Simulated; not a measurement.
# La2S4Rb2, PBE: a self-consistent calculation at fixed positions

Program: an electronic-structure code (development build), plane waves with its own PAW datasets. The cell is strained, with displaced atoms. It was generated, and needn't be a real material.

## Input

Lengths are in Å, energies in eV and positions fractional. Keys for the starting density, mixing and convergence are left out.

```yaml
crystal:
  lattice:
    - [6.524952, 3.77318, -0.00189]
    - [-2.175271, 3.773677, -0.001164]
    - [2.174337, 1.254963, 7.766746]
  atoms:
    - { symbol: La, position: [0.010289, 0.49259, 0.500526] }
    - { symbol: La, position: [0.480897, 0.996886, 0.503448] }
    - { symbol: S, position: [0.270528, 0.506672, 0.698434] }
    - { symbol: S, position: [0.787479, 0.992511, 0.680638] }
    - { symbol: S, position: [0.239348, 0.028306, 0.302467] }
    - { symbol: S, position: [0.741556, 0.506635, 0.288532] }
    - { symbol: Rb, position: [0.995869, 0.008563, 0.992512] }
    - { symbol: Rb, position: [0.499217, 0.484165, 0.999535] }
kpoints:
  mp_grid: { grid: [3, 4, 3], shift: [0.0, 0.0, 0.5] }
magnetization:
  spin_polarized: false
scf:
  occupations: { method: fermi_dirac }
  lower_state_search: "off"
hamiltonian:
  pseudopotentials: { kind: paw }
  xc: pbe
basis:
  ecutwfc: 420
```

## Result

- Free energy: -22658.1027 eV per cell, -2832.2628 eV per atom (its zero depends on the PAW datasets)
- Energy extrapolated to zero smearing: -22658.1027 eV per cell
- Valence electrons: 64
- k-points at the start of the run: 19
- Spin: not polarised

Electrons near each atom are the smooth valence density's integral over a sphere (radii in Å: La 1.40, S 1.32, Rb 1.40). The spheres may overlap, only waves up to 11 Å⁻¹ are summed, and the values aren't ionic charges.

| Atom | Electrons |
|---|---|
| La 1 | 8.16 |
| La 2 | 8.13 |
| S 3 | 5.37 |
| S 4 | 5.33 |
| S 5 | 5.36 |
| S 6 | 5.27 |
| Rb 7 | 7.46 |
| Rb 8 | 7.46 |

Long-wave Fourier components of the smooth valence density, as its integral over the cell times exp(-iG·r), in electrons:

| h k l | d, Å | Re | Im |
|---|---|---|---|
| 0 0 1 | 7.767 | -9.92 | 0.22 |
| 1 0 0 | 7.173 | 0.71 | -1.47 |
| 1 0 1 | 6.327 | 0.08 | 2.22 |
| 1 0 -1 | 4.610 | -0.75 | 0.82 |
| 0 1 0 | 4.356 | -0.05 | -1.29 |
| 1 0 2 | 3.963 | 0.94 | -0.37 |
| 0 0 2 | 3.884 | 10.3 | -0.87 |
| 0 1 -1 | 3.800 | 0.11 | -0.93 |
| 0 1 1 | 3.798 | -1.47 | -0.29 |
| 1 1 0 | 3.725 | 0.76 | -0.36 |
| 1 -1 0 | 3.721 | 2.43 | -0.05 |
| 2 0 1 | 3.720 | 1.27 | 0.02 |
| 1 1 1 | 3.589 | 7.00 | 2.09 |
| 1 -1 1 | 3.586 | 6.55 | -0.55 |

This state isn't known to be the ground state.
